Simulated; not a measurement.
# Cd2W2O8, PBE: a self-consistent calculation at fixed positions

Program: an electronic-structure code (development build), plane waves with its own PAW datasets. The cell is strained, with displaced atoms. It was generated, and needn't be a real material.

## Input

Lengths are in Å, energies in eV and positions fractional. Keys for the starting density, mixing and convergence are left out.

```yaml
crystal:
  lattice:
    - [5.040037, -0.016358, 0.014935]
    - [-0.019045, 5.844388, 0.017551]
    - [-0.117931, 0.015621, 5.116994]
  atoms:
    - { symbol: Cd, position: [0.530258, 0.667304, 0.259917] }
    - { symbol: Cd, position: [0.475109, 0.300507, 0.736472] }
    - { symbol: W, position: [0.039681, 0.130789, 0.245319] }
    - { symbol: W, position: [0.951452, 0.871243, 0.729188] }
    - { symbol: O, position: [0.200004, 0.098202, 0.938244] }
    - { symbol: O, position: [0.752833, 0.063279, 0.554596] }
    - { symbol: O, position: [0.776207, 0.884243, 0.028054] }
    - { symbol: O, position: [0.2299, 0.917694, 0.444438] }
    - { symbol: O, position: [0.226437, 0.366433, 0.35004] }
    - { symbol: O, position: [0.771793, 0.403145, 0.158503] }
    - { symbol: O, position: [0.723983, 0.592033, 0.629781] }
    - { symbol: O, position: [0.22551, 0.63748, 0.835332] }
kpoints:
  mp_grid: { grid: [4, 3, 4], shift: [0.5, 0.5, 0.0] }
magnetization:
  spin_polarized: false
scf:
  occupations: { method: fermi_dirac }
  lower_state_search: "off"
hamiltonian:
  pseudopotentials: { kind: paw }
  xc: pbe
basis:
  ecutwfc: 420
```

## Result

- Free energy: -41815.0790 eV per cell, -3484.5899 eV per atom (its zero depends on the PAW datasets)
- Energy extrapolated to zero smearing: -41815.0785 eV per cell
- Valence electrons: 116
- k-points at the start of the run: 24
- Spin: not polarised

Electrons near each atom are the smooth valence density's integral over a sphere (radii in Å: Cd 1.40, W 1.40, O 0.95). The spheres may overlap, only waves up to 11 Å⁻¹ are summed, and the values aren't ionic charges.

| Atom | Electrons |
|---|---|
| Cd 1 | 18.86 |
| Cd 2 | 18.73 |
| W 3 | 13.60 |
| W 4 | 13.64 |
| O 5 | 5.87 |
| O 6 | 5.89 |
| O 7 | 5.84 |
| O 8 | 5.80 |
| O 9 | 5.76 |
| O 10 | 5.58 |
| O 11 | 5.62 |
| O 12 | 5.57 |

Long-wave Fourier components of the smooth valence density, as its integral over the cell times exp(-iG·r), in electrons:

| h k l | d, Å | Re | Im |
|---|---|---|---|
| 0 1 0 | 5.844 | 2.96 | -0.40 |
| 0 0 1 | 5.117 | -4.51 | 0.69 |
| 1 0 0 | 5.039 | -8.25 | 1.44 |
| 0 1 1 | 3.861 | 7.34 | 4.27 |
| 0 1 -1 | 3.839 | -6.98 | -3.93 |
| 1 -1 0 | 3.828 | 35.1 | -2.26 |
| 1 1 0 | 3.804 | 15.7 | -1.75 |
| 1 0 -1 | 3.627 | 3.15 | 0.81 |
| 1 0 1 | 3.555 | 4.47 | -1.34 |
| 1 -1 -1 | 3.094 | -28.3 | 3.44 |
| 1 1 -1 | 3.070 | 38.4 | -0.70 |
| 1 -1 1 | 3.038 | 29.4 | -1.65 |
| 1 1 1 | 3.037 | -43.1 | -1.47 |
| 0 2 0 | 2.922 | -8.78 | -2.59 |

This state isn't known to be the ground state.
